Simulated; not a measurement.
# Gd4Mg8, PBE +U: a self-consistent calculation at fixed positions

Program: an electronic-structure code (development build), plane waves with its own PAW datasets. The cell matches entry 1522432 of the Crystallography Open Database, at 1.001 times its volume per atom.

## Input

Lengths are in Å, energies in eV and positions fractional. Keys for the starting density, mixing and convergence are left out.

```yaml
crystal:
  lattice:
    - [4.28931565, 4.28931565, 8.5786313]
    - [8.5786313, 4.28931565, 4.28931565]
    - [4.28931565, 8.5786313, 4.28931565]
  atoms:
    - { symbol: Gd, position: [0.0, 0.0, 0.0], spin: 7.0 }
    - { symbol: Gd, position: [0.5, 0.5, 0.5], spin: 7.0 }
    - { symbol: Gd, position: [0.125, 0.125, 0.125], spin: 7.0 }
    - { symbol: Gd, position: [0.625, 0.625, 0.625], spin: 7.0 }
    - { symbol: Mg, position: [0.3125, 0.3125, 0.3125] }
    - { symbol: Mg, position: [0.8125, 0.8125, 0.8125] }
    - { symbol: Mg, position: [0.0625, 0.5625, 0.0625] }
    - { symbol: Mg, position: [0.5625, 0.0625, 0.5625] }
    - { symbol: Mg, position: [0.0625, 0.5625, 0.5625] }
    - { symbol: Mg, position: [0.5625, 0.0625, 0.0625] }
    - { symbol: Mg, position: [0.0625, 0.0625, 0.5625] }
    - { symbol: Mg, position: [0.5625, 0.5625, 0.0625] }
kpoints:
  mp_grid: { grid: [4, 4, 4], shift: [0.5, 0.5, 0.5] }
magnetization:
  spin_polarized: true
scf:
  occupations: { method: fermi_dirac, width: 0.0147 }
hamiltonian:
  pseudopotentials: { kind: paw }
  xc: pbe
  hubbard:
    projectors: all-electron-ortho-atomic
    sites: [{ species: Gd, l: f, u_eff: 5.65 }]
basis:
  ecutwfc: 420
```

## Result

- Free energy: -52719.9694 eV per cell, -4393.3308 eV per atom (its zero depends on the PAW datasets)
- Energy extrapolated to zero smearing: -52719.9635 eV per cell
- Valence electrons: 152
- k-points at the start of the run: 10
- Spin: collinear
- Total spin moment of the cell: about 33.9 μB

Electrons near each atom are the smooth valence density's integral over a sphere (radii in Å: Gd 1.40, Mg 1.40). The spheres may overlap, only waves up to 11 Å⁻¹ are summed, and the values aren't ionic charges. The spin moments are the program's own, from other spheres that don't overlap.

| Atom | Electrons | Spin moment, μB |
|---|---|---|
| Gd 1 | 15.64 | 7.65 |
| Gd 2 | 15.64 | 7.65 |
| Gd 3 | 15.64 | 7.65 |
| Gd 4 | 15.64 | 7.65 |
| Mg 5 | 8.94 | 0.05 |
| Mg 6 | 8.94 | 0.05 |
| Mg 7 | 8.94 | 0.06 |
| Mg 8 | 8.94 | 0.06 |
| Mg 9 | 8.94 | 0.06 |
| Mg 10 | 8.94 | 0.06 |
| Mg 11 | 8.94 | 0.06 |
| Mg 12 | 8.94 | 0.06 |

Long-wave Fourier components of the smooth valence density, as its integral over the cell times exp(-iG·r), in electrons:

| h k l | d, Å | Re | Im |
|---|---|---|---|
| 0 1 1 | 4.953 | 4.24 | -4.24 |
| 1 1 0 | 4.953 | 4.24 | -4.24 |
| 1 0 1 | 4.953 | 4.24 | -4.24 |
| 2 2 2 | 4.953 | 4.26 | 4.26 |
| 1 0 -1 | 3.033 | 41.6 | 0.00 |
| 1 -1 0 | 3.033 | 41.6 | 0.00 |
| 2 3 3 | 3.033 | 41.5 | 0.00 |
| 3 3 2 | 3.033 | 41.5 | 0.00 |
| 0 1 -1 | 3.033 | 41.6 | 0.00 |
| 3 2 3 | 3.033 | 41.5 | 0.00 |
| 2 0 0 | 2.587 | 36.7 | -36.7 |
| 3 1 2 | 2.587 | 36.6 | 36.6 |
| 3 2 1 | 2.587 | 36.6 | 36.6 |
| 0 0 2 | 2.587 | 36.7 | -36.7 |

This state isn't known to be the ground state.
